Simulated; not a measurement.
# TaF3, a composed functional: a self-consistent calculation at fixed positions

Program: an electronic-structure code (development build), plane waves with its own PAW datasets. The cell is strained, with displaced atoms. It was generated, and needn't be a real material.

## Input

Lengths are in Å, energies in eV and positions fractional. Keys for the starting density, mixing and convergence are left out.

```yaml
crystal:
  lattice:
    - [3.891445, -0.032715, 0.006378]
    - [-0.032715, 3.870496, 0.001108]
    - [0.006378, 0.001108, 3.988028]
  atoms:
    - { symbol: Ta, position: [0.988993, 0.010286, 0.000291] }
    - { symbol: F, position: [0.500119, 0.005025, 0.011241] }
    - { symbol: F, position: [0.998005, 0.509703, 0.957932] }
    - { symbol: F, position: [0.017178, 0.008152, 0.501546] }
kpoints:
  mp_grid: { grid: [5, 5, 5], shift: [0.0, 0.0, 0.0] }
magnetization:
  spin_polarized: false
scf:
  occupations: { method: methfessel_paxton, width: 0.0525 }
  lower_state_search: "off"
hamiltonian:
  pseudopotentials: { kind: paw }
  xc: { exchange: r2scan, correlation: pbesol }
basis:
  ecutwfc: 500
```

## Result

- Free energy: -12391.5579 eV per cell, -3097.8895 eV per atom (its zero depends on the PAW datasets)
- Energy extrapolated to zero smearing: -12391.5579 eV per cell
- Valence electrons: 34
- k-points at the start of the run: 63
- Spin: not polarised

Electrons near each atom are the smooth valence density's integral over a sphere (radii in Å: Ta 1.40, F 0.96). The spheres may overlap, only waves up to 11 Å⁻¹ are summed, and the values aren't ionic charges.

| Atom | Electrons |
|---|---|
| Ta 1 | 12.12 |
| F 2 | 6.89 |
| F 3 | 6.89 |
| F 4 | 6.85 |

Long-wave Fourier components of the smooth valence density, as its integral over the cell times exp(-iG·r), in electrons:

| h k l | d, Å | Re | Im |
|---|---|---|---|
| 0 0 1 | 3.988 | 14.4 | 1.21 |
| 1 0 0 | 3.891 | 14.4 | -0.01 |
| 0 1 0 | 3.870 | 14.4 | -0.67 |
| 1 0 1 | 2.790 | 0.64 | 2.85 |
| 1 0 -1 | 2.780 | 0.66 | -0.72 |
| 0 1 1 | 2.778 | 0.86 | -1.69 |
| 0 1 -1 | 2.776 | 1.05 | 1.73 |
| 1 -1 0 | 2.767 | 0.75 | -0.03 |
| 1 1 0 | 2.721 | 0.64 | -0.37 |
| 1 -1 1 | 2.276 | -8.83 | -0.42 |
| 1 -1 -1 | 2.272 | -8.99 | 1.23 |
| 1 1 1 | 2.251 | -8.84 | 0.27 |
| 1 1 -1 | 2.245 | -8.74 | 1.91 |
| 0 0 2 | 1.994 | 15.0 | 1.36 |

This state isn't known to be the ground state.
